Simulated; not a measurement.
# H2Cu2S4, PBE with spin-orbit coupling: a self-consistent calculation at fixed positions

Program: an electronic-structure code (development build), plane waves with its own PAW datasets. The cell is a known structure type with other elements put in, at an estimated volume. It was generated, and needn't be a real material.

## Input

Lengths are in Å, energies in eV and positions fractional. Keys for the starting density, mixing and convergence are left out.

```yaml
crystal:
  lattice:
    - [0.0, 4.875079, 0.0]
    - [5.351591, -2.43754, 0.0]
    - [2.513873, 2.43754, -5.589691]
  atoms:
    - { symbol: H, position: [0.034, 0.709, 0.641] }
    - { symbol: H, position: [0.966, 0.291, 0.359] }
    - { symbol: Cu, position: [0.254, 0.0, 0.0], spin: 1, spin_axis: [-0.03458, 0.70719, 0.70617] }
    - { symbol: Cu, position: [0.746, 0.0, 0.0], spin: 1, spin_axis: [-0.03458, 0.70719, 0.70617] }
    - { symbol: S, position: [0.259, 0.219, 0.701] }
    - { symbol: S, position: [0.741, 0.781, 0.299] }
    - { symbol: S, position: [0.416, 0.74, 0.908] }
    - { symbol: S, position: [0.584, 0.26, 0.092] }
kpoints:
  mp_grid: { grid: [5, 4, 3], shift: [0.5, 0.5, 0.5] }
magnetization:
  noncollinear: true
  spin_orbit: true
scf:
  occupations: { method: fermi_dirac, width: 0.0237 }
hamiltonian:
  pseudopotentials: { kind: paw_fr }
  xc: pbe
basis:
  ecutwfc: 420
```

## Result

- Free energy: -16883.2144 eV per cell, -2110.4018 eV per atom (its zero depends on the PAW datasets)
- Energy extrapolated to zero smearing: -16883.2107 eV per cell
- Valence electrons: 64
- k-points at the start of the run: 30
- Spin: spinor wavefunctions
- Total spin moment of the cell: about (0.0, -0.2, -0.2) μB

Electrons near each atom are the smooth valence density's integral over a sphere (radii in Å: H 0.66, Cu 1.40, S 1.32). The spheres may overlap, only waves up to 11 Å⁻¹ are summed, and the values aren't ionic charges. The spin moments are the program's own, under a smooth weight round each atom that overlaps its neighbours', so an atom can show some of a neighbour's spin and they needn't add up to the total.

| Atom | Electrons | Spin moment (x, y, z), μB |
|---|---|---|
| H 1 | 0.42 | 0.04, -0.39, -0.38 |
| H 2 | 0.42 | 0.04, -0.39, -0.38 |
| Cu 3 | 19.65 | -0.01, 0.09, 0.09 |
| Cu 4 | 19.65 | -0.01, 0.09, 0.09 |
| S 5 | 5.28 | -0.01, 0.08, 0.08 |
| S 6 | 5.28 | -0.01, 0.08, 0.08 |
| S 7 | 5.35 | -0.01, 0.13, 0.12 |
| S 8 | 5.35 | -0.01, 0.13, 0.12 |

Long-wave Fourier components of the smooth valence density, as its integral over the cell times exp(-iG·r), in electrons:

| h k l | d, Å | Re | Im |
|---|---|---|---|
| 0 0 1 | 5.590 | 38.6 | 0.00 |
| 0 1 0 | 4.881 | 34.5 | 0.00 |
| 0 1 1 | 4.772 | 35.0 | 0.00 |
| 1 -1 0 | 4.341 | 2.64 | 0.00 |
| 1 0 1 | 4.341 | 2.64 | 0.00 |
| 1 -1 1 | 3.832 | -5.98 | 0.00 |
| 1 0 0 | 3.832 | -5.98 | 0.00 |
| 1 0 2 | 3.131 | -3.53 | 0.00 |
| 1 -1 -1 | 3.131 | -3.52 | 0.00 |
| 0 1 -1 | 3.100 | 27.6 | 0.00 |
| 0 1 2 | 3.017 | 21.7 | 0.00 |
| 1 -2 0 | 2.863 | 4.86 | 0.00 |
| 1 1 1 | 2.863 | 4.85 | 0.00 |
| 0 0 2 | 2.795 | 25.8 | 0.00 |

This state isn't known to be the ground state.
